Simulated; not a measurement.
# GdPd3Ge, PBE: a self-consistent calculation at fixed positions

Program: an electronic-structure code (development build), plane waves with its own PAW datasets. The cell is a known structure type with other elements put in, then strained and with its atoms displaced. It was generated, and needn't be a real material.

## Input

Lengths are in Å, energies in eV and positions fractional. Keys for the starting density, mixing and convergence are left out.

```yaml
crystal:
  lattice:
    - [4.454898, -0.000151, 0.018541]
    - [-0.000151, 4.46531, 0.022527]
    - [0.018541, 0.022527, 4.439638]
  atoms:
    - { symbol: Gd, position: [0.004518, 0.014511, 0.013015] }
    - { symbol: Pd, position: [0.010846, 0.501029, 0.512953] }
    - { symbol: Pd, position: [0.505546, 0.006616, 0.493655] }
    - { symbol: Pd, position: [0.482291, 0.492193, 0.97333] }
    - { symbol: Ge, position: [0.499238, 0.510944, 0.476487] }
kpoints:
  mp_grid: { grid: [4, 4, 4], shift: [0.0, 0.0, 0.0] }
magnetization:
  spin_polarized: false
scf:
  occupations: { method: fermi_dirac }
  lower_state_search: "off"
hamiltonian:
  pseudopotentials: { kind: paw }
  xc: pbe
basis:
  ecutwfc: 420
```

## Result

- Free energy: -34539.8736 eV per cell, -6907.9747 eV per atom (its zero depends on the PAW datasets)
- Energy extrapolated to zero smearing: -34539.3877 eV per cell
- Valence electrons: 86
- k-points at the start of the run: 36
- Spin: not polarised

Electrons near each atom are the smooth valence density's integral over a sphere (radii in Å: Gd 1.40, Pd 1.40, Ge 1.40). The spheres may overlap, only waves up to 11 Å⁻¹ are summed, and the values aren't ionic charges.

| Atom | Electrons |
|---|---|
| Gd 1 | 15.74 |
| Pd 2 | 17.60 |
| Pd 3 | 17.58 |
| Pd 4 | 17.61 |
| Ge 5 | 14.51 |

Long-wave Fourier components of the smooth valence density, as its integral over the cell times exp(-iG·r), in electrons:

| h k l | d, Å | Re | Im |
|---|---|---|---|
| 0 1 0 | 4.465 | -12.6 | -1.68 |
| 1 0 0 | 4.455 | -12.5 | -2.56 |
| 0 0 1 | 4.439 | -12.6 | 0.23 |
| 0 1 1 | 3.164 | 8.80 | -4.78 |
| 1 0 1 | 3.158 | 9.17 | -1.16 |
| 1 -1 0 | 3.154 | 8.69 | 2.86 |
| 1 1 0 | 3.154 | 8.55 | 1.82 |
| 0 1 -1 | 3.132 | 8.56 | 1.07 |
| 1 0 -1 | 3.131 | 8.56 | -1.21 |
| 1 1 1 | 2.587 | 30.1 | -1.24 |
| 1 -1 -1 | 2.573 | 30.6 | 0.74 |
| 1 -1 1 | 2.570 | 30.5 | -0.77 |
| 1 1 -1 | 2.555 | 30.6 | 0.31 |
| 0 2 0 | 2.233 | 41.3 | -2.47 |

This state isn't known to be the ground state.
